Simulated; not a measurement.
# K4Mn4, r2SCAN: a self-consistent calculation at fixed positions

Program: an electronic-structure code (development build), plane waves with its own PAW datasets. The cell is a known structure type with other elements put in, at an estimated volume. It was generated, and needn't be a real material.

## Input

Lengths are in Å, energies in eV and positions fractional. Keys for the starting density, mixing and convergence are left out.

```yaml
crystal:
  lattice:
    - [9.13720147, 0.0, 0.0]
    - [0.0, 5.05769719, 0.0]
    - [0.0, 0.0, 6.11462749]
  atoms:
    - { symbol: K, position: [0.33893, 0.42775, 0.10116] }
    - { symbol: K, position: [0.83893, 0.07225, 0.10116] }
    - { symbol: K, position: [0.66107, 0.57225, 0.60116] }
    - { symbol: K, position: [0.16107, 0.92775, 0.60116] }
    - { symbol: Mn, position: [0.15876, 0.92638, 0.10104] }
    - { symbol: Mn, position: [0.65876, 0.57362, 0.10105] }
    - { symbol: Mn, position: [0.84124, 0.07362, 0.60104] }
    - { symbol: Mn, position: [0.34124, 0.42638, 0.60104] }
kpoints:
  mp_grid: { grid: [2, 4, 3], shift: [0.0, 0.0, 0.0] }
magnetization:
  spin_polarized: false
scf:
  occupations: { method: fermi_dirac, width: 0.0277 }
  lower_state_search: "off"
hamiltonian:
  pseudopotentials: { kind: paw }
  xc: r2scan
basis:
  ecutwfc: 500
```

## Result

- Free energy: -21758.5925 eV per cell, -2719.8241 eV per atom (its zero depends on the PAW datasets)
- Energy extrapolated to zero smearing: -21758.5924 eV per cell
- Valence electrons: 96
- k-points at the start of the run: 12
- Spin: not polarised

Electrons near each atom are the smooth valence density's integral over a sphere (radii in Å: K 1.40, Mn 1.40). The spheres may overlap, only waves up to 11 Å⁻¹ are summed, and the values aren't ionic charges.

| Atom | Electrons |
|---|---|
| K 1 | 7.91 |
| K 2 | 7.91 |
| K 3 | 7.91 |
| K 4 | 7.91 |
| Mn 5 | 13.96 |
| Mn 6 | 13.96 |
| Mn 7 | 13.96 |
| Mn 8 | 13.96 |

Long-wave Fourier components of the smooth valence density, as its integral over the cell times exp(-iG·r), in electrons:

| h k l | d, Å | Re | Im |
|---|---|---|---|
| 2 0 0 | 4.569 | -32.4 | 0.00 |
| 1 1 0 | 4.425 | 36.6 | 0.00 |
| 1 -1 0 | 4.425 | 36.6 | 0.00 |
| 0 1 1 | 3.897 | 6.21 | 8.44 |
| 0 1 -1 | 3.897 | -6.21 | 8.44 |
| 2 0 1 | 3.660 | -12.5 | -17.0 |
| 2 0 -1 | 3.660 | 12.5 | -17.0 |
| 1 1 1 | 3.585 | -9.98 | -13.6 |
| 1 1 -1 | 3.585 | 9.98 | -13.6 |
| 1 -1 1 | 3.585 | -9.98 | -13.6 |
| 1 -1 -1 | 3.585 | 9.98 | -13.6 |
| 2 1 0 | 3.390 | 26.7 | 0.00 |
| 2 -1 0 | 3.390 | -26.7 | 0.00 |
| 0 0 2 | 3.057 | 18.3 | -59.2 |

This state isn't known to be the ground state.
